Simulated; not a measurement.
# Dy2Ag2Se2F2, PBE: a self-consistent calculation at fixed positions

Program: an electronic-structure code (development build), plane waves with its own PAW datasets. The cell is a known structure type with other elements put in, at an estimated volume. It was generated, and needn't be a real material.

## Input

Lengths are in Å, energies in eV and positions fractional. Keys for the starting density, mixing and convergence are left out.

```yaml
crystal:
  lattice:
    - [4.07931631, 0.0, 0.0]
    - [0.0, 4.07931631, 0.0]
    - [0.0, 0.0, 9.05197769]
  atoms:
    - { symbol: Dy, position: [0.25, 0.25, 0.34758], spin: 5.0 }
    - { symbol: Dy, position: [0.75, 0.75, 0.65242], spin: 5.0 }
    - { symbol: Ag, position: [0.75, 0.25, 0.0], spin: 0.0 }
    - { symbol: Ag, position: [0.25, 0.75, 0.0], spin: 0.0 }
    - { symbol: Se, position: [0.75, 0.75, 0.1968], spin: 0.0 }
    - { symbol: Se, position: [0.25, 0.25, 0.8032], spin: 0.0 }
    - { symbol: F, position: [0.75, 0.25, 0.5], spin: 0.0 }
    - { symbol: F, position: [0.25, 0.75, 0.5], spin: 0.0 }
kpoints:
  mp_grid: { grid: [5, 5, 2], shift: [0.5, 0.5, 0.0] }
magnetization:
  spin_polarized: true
scf:
  occupations: { method: fermi_dirac }
hamiltonian:
  pseudopotentials: { kind: paw }
  xc: pbe
basis:
  ecutwfc: 420
```

## Result

- Free energy: -48956.0908 eV per cell, -6119.5113 eV per atom (its zero depends on the PAW datasets)
- Energy extrapolated to zero smearing: -48955.9649 eV per cell
- Valence electrons: 124
- k-points at the start of the run: 26 (the crystal's symmetry wasn't imposed)
- Spin: collinear
- Total spin moment of the cell: about 8.7 μB

Electrons near each atom are the smooth valence density's integral over a sphere (radii in Å: Dy 1.40, Ag 1.40, Se 1.40, F 0.96). The spheres may overlap, only waves up to 11 Å⁻¹ are summed, and the values aren't ionic charges. The spin moments are the program's own, from other spheres that don't overlap.

| Atom | Electrons | Spin moment, μB |
|---|---|---|
| Dy 1 | 17.81 | 4.25 |
| Dy 2 | 17.81 | 4.25 |
| Ag 3 | 18.12 | 0.00 |
| Ag 4 | 18.12 | 0.00 |
| Se 5 | 15.13 | 0.00 |
| Se 6 | 15.13 | 0.00 |
| F 7 | 6.72 | 0.00 |
| F 8 | 6.72 | 0.00 |

Long-wave Fourier components of the smooth valence density, as its integral over the cell times exp(-iG·r), in electrons:

| h k l | d, Å | Re | Im |
|---|---|---|---|
| 0 0 1 | 9.052 | 11.0 | 0.00 |
| 0 0 2 | 4.526 | 12.2 | 0.00 |
| 0 1 1 | 3.719 | -0.31 | 0.00 |
| 0 1 -1 | 3.719 | 0.31 | 0.00 |
| 1 0 1 | 3.719 | -0.31 | 0.00 |
| 1 0 -1 | 3.719 | 0.31 | 0.00 |
| 0 1 2 | 3.030 | 37.6 | 0.00 |
| 0 1 -2 | 3.030 | -37.6 | 0.00 |
| 1 0 2 | 3.030 | 37.6 | 0.00 |
| 1 0 -2 | 3.030 | -37.6 | 0.00 |
| 0 0 3 | 3.017 | 20.6 | 0.00 |
| 1 1 0 | 2.885 | -10.6 | 0.00 |
| 1 -1 0 | 2.885 | 10.6 | 0.00 |
| 1 1 1 | 2.748 | 20.2 | 0.00 |

This state isn't known to be the ground state. An open f shell has many self-consistent states, and a run often ends in a higher one.
